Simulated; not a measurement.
# S8Ba4Cd4, a composed functional: a self-consistent calculation at fixed positions

Program: an electronic-structure code (development build), plane waves with its own PAW datasets. The cell is strained, with displaced atoms. It was generated, and needn't be a real material.

## Input

Lengths are in Å, energies in eV and positions fractional. Keys for the starting density, mixing and convergence are left out.

```yaml
crystal:
  lattice:
    - [7.020958, -0.200523, 0.023188]
    - [-0.114808, 4.0832, 0.020072]
    - [0.044345, 0.067045, 13.840939]
  atoms:
    - { symbol: S, position: [0.391273, 0.20155, 0.279565] }
    - { symbol: S, position: [0.096705, 0.746447, 0.755071] }
    - { symbol: S, position: [0.907737, 0.265291, 0.224793] }
    - { symbol: S, position: [0.649291, 0.721452, 0.748782] }
    - { symbol: Ba, position: [0.146384, 0.805673, 0.337997] }
    - { symbol: Ba, position: [0.397393, 0.162983, 0.86434] }
    - { symbol: Ba, position: [0.639802, 0.778226, 0.142756] }
    - { symbol: Ba, position: [0.861818, 0.219102, 0.621731] }
    - { symbol: S, position: [0.31877, 0.726469, 0.041581] }
    - { symbol: S, position: [0.280082, 0.261684, 0.532035] }
    - { symbol: S, position: [0.71314, 0.827271, 0.466354] }
    - { symbol: S, position: [0.78667, 0.306984, 0.982741] }
    - { symbol: Cd, position: [0.120864, 0.239266, 0.107801] }
    - { symbol: Cd, position: [0.365027, 0.79154, 0.619112] }
    - { symbol: Cd, position: [0.620305, 0.190589, 0.390847] }
    - { symbol: Cd, position: [0.881946, 0.916701, 0.916558] }
kpoints:
  mp_grid: { grid: [3, 5, 2], shift: [0.0, 0.5, 0.5] }
magnetization:
  spin_polarized: false
scf:
  occupations: { method: cold, width: 0.0148 }
  lower_state_search: "off"
hamiltonian:
  pseudopotentials: { kind: paw }
  xc: { exchange: { rpw86: 0.89, b88: 0.11 }, correlation: pbe }
basis:
  ecutwfc: 420
```

## Result

- Free energy: -64536.0893 eV per cell, -4033.5056 eV per atom (its zero depends on the PAW datasets)
- Energy extrapolated to zero smearing: -64536.0893 eV per cell
- Valence electrons: 168
- k-points at the start of the run: 15
- Spin: not polarised

Electrons near each atom are the smooth valence density's integral over a sphere (radii in Å: S 1.32, Ba 1.40, Cd 1.40). The spheres may overlap, only waves up to 11 Å⁻¹ are summed, and the values aren't ionic charges.

| Atom | Electrons |
|---|---|
| S 1 | 5.71 |
| S 2 | 5.32 |
| S 3 | 5.59 |
| S 4 | 5.35 |
| Ba 5 | 7.54 |
| Ba 6 | 7.38 |
| Ba 7 | 7.48 |
| Ba 8 | 7.40 |
| S 9 | 5.43 |
| S 10 | 5.41 |
| S 11 | 5.93 |
| S 12 | 5.83 |
| Cd 13 | 18.90 |
| Cd 14 | 18.80 |
| Cd 15 | 19.39 |
| Cd 16 | 19.09 |

Long-wave Fourier components of the smooth valence density, as the integral over the cell of the density times exp(-iG·r), in electrons:

| h k l | d, Å | Re | Im |
|---|---|---|---|
| 0 0 1 | 13.840 | 2.97 | -3.99 |
| 1 0 0 | 7.012 | -1.80 | 0.71 |
| 0 0 2 | 6.920 | 10.7 | -3.93 |
| 1 0 1 | 6.273 | 31.1 | 1.23 |
| 1 0 -1 | 6.238 | 29.6 | 3.31 |
| 1 0 2 | 4.943 | -30.0 | 1.43 |
| 1 0 -2 | 4.909 | 33.5 | 11.2 |
| 0 0 3 | 4.613 | 10.2 | 1.64 |
| 0 1 0 | 4.078 | 30.8 | -6.91 |
| 0 1 1 | 3.922 | -28.3 | 0.58 |
| 0 1 -1 | 3.901 | 32.4 | -6.80 |
| 1 0 3 | 3.866 | -7.14 | 4.75 |
| 1 0 -3 | 3.842 | -8.02 | -6.44 |
| 1 -1 0 | 3.615 | -3.40 | 14.0 |

This state isn't known to be the ground state.
